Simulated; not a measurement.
# Bi4Sm2Au2, revPBE: a self-consistent calculation at fixed positions

Program: an electronic-structure code (development build), plane waves with its own PAW datasets. The cell is strained, with displaced atoms. It was generated, and needn't be a real material.

## Input

Lengths are in Å, energies in eV and positions fractional. Keys for the starting density, mixing and convergence are left out.

```yaml
crystal:
  lattice:
    - [4.548235, -0.005467, -0.002269]
    - [-0.005467, 4.54699, -0.000239]
    - [-0.004809, -0.000506, 9.62915]
  atoms:
    - { symbol: Bi, position: [0.215002, 0.202666, 0.821992] }
    - { symbol: Bi, position: [0.739524, 0.804168, 0.188488] }
    - { symbol: Sm, position: [0.782242, 0.741045, 0.768876] }
    - { symbol: Sm, position: [0.235808, 0.233325, 0.224962] }
    - { symbol: Bi, position: [0.737106, 0.303841, 0.506661] }
    - { symbol: Bi, position: [0.21999, 0.76726, 0.503834] }
    - { symbol: Au, position: [0.705599, 0.252346, 0.015391] }
    - { symbol: Au, position: [0.217765, 0.76069, 0.009508] }
kpoints:
  mp_grid: { grid: [4, 4, 2], shift: [0.0, 0.0, 0.5] }
magnetization:
  spin_polarized: false
scf:
  occupations: { method: fermi_dirac, width: 0.1184 }
  lower_state_search: "off"
hamiltonian:
  pseudopotentials: { kind: paw }
  xc: revpbe
basis:
  ecutwfc: 420
```

## Result

- Free energy: -92447.5883 eV per cell, -11555.9485 eV per atom (its zero depends on the PAW datasets)
- Energy extrapolated to zero smearing: -92446.6192 eV per cell
- Valence electrons: 130
- k-points at the start of the run: 16
- Spin: not polarised

Electrons near each atom are the smooth valence density's integral over a sphere (radii in Å: Bi 1.40, Sm 1.40, Au 1.40). The spheres may overlap, only waves up to 11 Å⁻¹ are summed, and the values aren't ionic charges.

| Atom | Electrons |
|---|---|
| Bi 1 | 13.01 |
| Bi 2 | 13.05 |
| Sm 3 | 13.79 |
| Sm 4 | 13.81 |
| Bi 5 | 12.89 |
| Bi 6 | 12.90 |
| Au 7 | 18.00 |
| Au 8 | 18.01 |

Long-wave Fourier components of the smooth valence density, as the integral over the cell of the density times exp(-iG·r), in electrons:

| h k l | d, Å | Re | Im |
|---|---|---|---|
| 0 0 1 | 9.629 | 23.5 | -2.19 |
| 0 0 2 | 4.815 | 14.9 | -6.28 |
| 1 0 0 | 4.548 | 5.20 | -0.08 |
| 0 1 0 | 4.547 | 5.84 | 0.42 |
| 1 0 -1 | 4.114 | 1.73 | -5.62 |
| 0 1 -1 | 4.112 | 10.2 | 0.82 |
| 0 1 1 | 4.112 | 1.48 | -4.04 |
| 1 0 1 | 4.111 | -3.75 | 2.74 |
| 1 0 -2 | 3.308 | -12.2 | -3.72 |
| 0 1 -2 | 3.306 | -11.3 | -0.08 |
| 0 1 2 | 3.306 | 0.52 | -0.69 |
| 1 0 2 | 3.305 | 5.39 | 1.18 |
| 1 -1 0 | 3.220 | -5.41 | -12.8 |
| 1 1 0 | 3.212 | 7.37 | 1.13 |

This state isn't known to be the ground state. Spin polarisation was switched off, and a magnetic state may lie much lower.
